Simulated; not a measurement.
# Sr2Ti2O6, r2SCAN: a self-consistent calculation at fixed positions

Program: an electronic-structure code (development build), plane waves with its own PAW datasets. The cell matches entry 7212245 of the Crystallography Open Database, at 1.026 times its volume per atom.

## Input

Lengths are in Å, energies in eV and positions fractional. Keys for the starting density, mixing and convergence are left out.

```yaml
crystal:
  lattice:
    - [3.9381003, 0.0, 3.9381003]
    - [0.0, 3.9381003, 0.0]
    - [3.9381003, 0.0, -3.9381003]
  atoms:
    - { symbol: Sr, position: [0.0, 0.0, 0.0] }
    - { symbol: Sr, position: [0.5, 0.0, 0.5] }
    - { symbol: Ti, position: [0.0, 0.5, 0.5] }
    - { symbol: Ti, position: [0.5, 0.5, 0.0] }
    - { symbol: O, position: [0.25, 0.5, 0.75] }
    - { symbol: O, position: [0.75, 0.5, 0.25] }
    - { symbol: O, position: [0.0, 0.0, 0.5] }
    - { symbol: O, position: [0.5, 0.0, 0.0] }
    - { symbol: O, position: [0.25, 0.5, 0.25] }
    - { symbol: O, position: [0.75, 0.5, 0.75] }
kpoints:
  mp_grid: { grid: [3, 5, 3], shift: [0.0, 0.0, 0.0] }
magnetization:
  spin_polarized: true
scf:
  occupations: { method: cold, width: 0.0464 }
hamiltonian:
  pseudopotentials: { kind: paw }
  xc: r2scan
basis:
  ecutwfc: 500
```

## Result

- Free energy: -15549.3992 eV per cell, -1554.9399 eV per atom (its zero depends on the PAW datasets)
- Energy extrapolated to zero smearing: -15549.3992 eV per cell
- Valence electrons: 80
- k-points at the start of the run: 9
- Spin: collinear, with every site's spin moment under 0.01 μB

Electrons near each atom are the smooth valence density's integral over a sphere (radii in Å: Sr 1.40, Ti 1.40, O 0.95). The spheres may overlap, only waves up to 11 Å⁻¹ are summed, and the values aren't ionic charges.

| Atom | Electrons |
|---|---|
| Sr 1 | 8.03 |
| Sr 2 | 8.03 |
| Ti 3 | 11.87 |
| Ti 4 | 11.87 |
| O 5 | 5.76 |
| O 6 | 5.76 |
| O 7 | 5.76 |
| O 8 | 5.76 |
| O 9 | 5.76 |
| O 10 | 5.76 |

Long-wave Fourier components of the smooth valence density, as its integral over the cell times exp(-iG·r), in electrons:

| h k l | d, Å | Re | Im |
|---|---|---|---|
| 1 0 1 | 3.938 | -15.3 | 0.00 |
| 0 1 0 | 3.938 | -15.3 | 0.00 |
| 1 0 -1 | 3.938 | -15.3 | 0.00 |
| 0 0 2 | 2.785 | 13.2 | 0.00 |
| 1 1 1 | 2.785 | 13.2 | 0.00 |
| 1 1 -1 | 2.785 | 13.2 | 0.00 |
| 1 -1 1 | 2.785 | 13.2 | 0.00 |
| 1 -1 -1 | 2.785 | 13.2 | 0.00 |
| 2 0 0 | 2.785 | 13.2 | 0.00 |
| 2 1 0 | 2.274 | 16.6 | 0.00 |
| 2 -1 0 | 2.274 | 16.6 | 0.00 |
| 0 1 2 | 2.274 | 16.6 | 0.00 |
| 0 1 -2 | 2.274 | 16.6 | 0.00 |
| 2 0 2 | 1.969 | 31.6 | 0.00 |

This state isn't known to be the ground state.
